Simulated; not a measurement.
# NiCl2, PBE: a self-consistent calculation at fixed positions

Program: an electronic-structure code (development build), plane waves with its own PAW datasets. The cell is disordered. It was generated, and needn't be a real material.

## Input

Lengths are in Å, energies in eV and positions fractional. Keys for the starting density, mixing and convergence are left out.

```yaml
crystal:
  lattice:
    - [4.468462, -0.675806, -0.730658]
    - [-0.294794, 3.276344, 0.312573]
    - [0.639245, -0.151264, 4.284395]
  atoms:
    - { symbol: Ni, position: [0.098521, 0.90107, 0.589858] }
    - { symbol: Cl, position: [0.537557, 0.557572, 0.820148] }
    - { symbol: Cl, position: [0.637365, 0.090835, 0.274042] }
kpoints:
  mp_grid: { grid: [4, 6, 4], shift: [0.5, 0.0, 0.5] }
magnetization:
  spin_polarized: false
scf:
  occupations: { method: fermi_dirac }
  lower_state_search: "off"
hamiltonian:
  pseudopotentials: { kind: paw }
  xc: pbe
basis:
  ecutwfc: 420
```

## Result

- Free energy: -7996.6967 eV per cell, -2665.5656 eV per atom (its zero depends on the PAW datasets)
- Energy extrapolated to zero smearing: -7996.5897 eV per cell
- Valence electrons: 32
- k-points at the start of the run: 48
- Spin: not polarised

Electrons near each atom are the smooth valence density's integral over a sphere (radii in Å: Ni 1.38, Cl 1.28). The spheres may overlap, only waves up to 11 Å⁻¹ are summed, and the values aren't ionic charges.

| Atom | Electrons |
|---|---|
| Ni 1 | 16.84 |
| Cl 2 | 6.10 |
| Cl 3 | 6.10 |

Long-wave Fourier components of the smooth valence density, as its integral over the cell times exp(-iG·r), in electrons:

| h k l | d, Å | Re | Im |
|---|---|---|---|
| 1 0 0 | 4.434 | 4.39 | -3.95 |
| 0 0 1 | 4.330 | -11.7 | 7.81 |
| 0 1 0 | 3.197 | 11.0 | 7.39 |
| 1 0 1 | 3.102 | -4.33 | 11.8 |
| 1 0 -1 | 3.094 | -16.8 | 1.53 |
| 1 -1 0 | 2.967 | 4.47 | -11.3 |
| 0 1 1 | 2.629 | -16.5 | -4.72 |
| 0 1 -1 | 2.519 | -3.81 | -6.53 |
| 1 -1 -1 | 2.494 | -8.63 | 3.14 |
| 1 -1 1 | 2.403 | 4.53 | 16.1 |
| 1 1 0 | 2.333 | 13.3 | 0.93 |
| 2 0 0 | 2.217 | 5.11 | -13.5 |
| 0 0 2 | 2.165 | 1.90 | -8.23 |
| 1 1 1 | 2.084 | -6.36 | 6.60 |

This state isn't known to be the ground state.
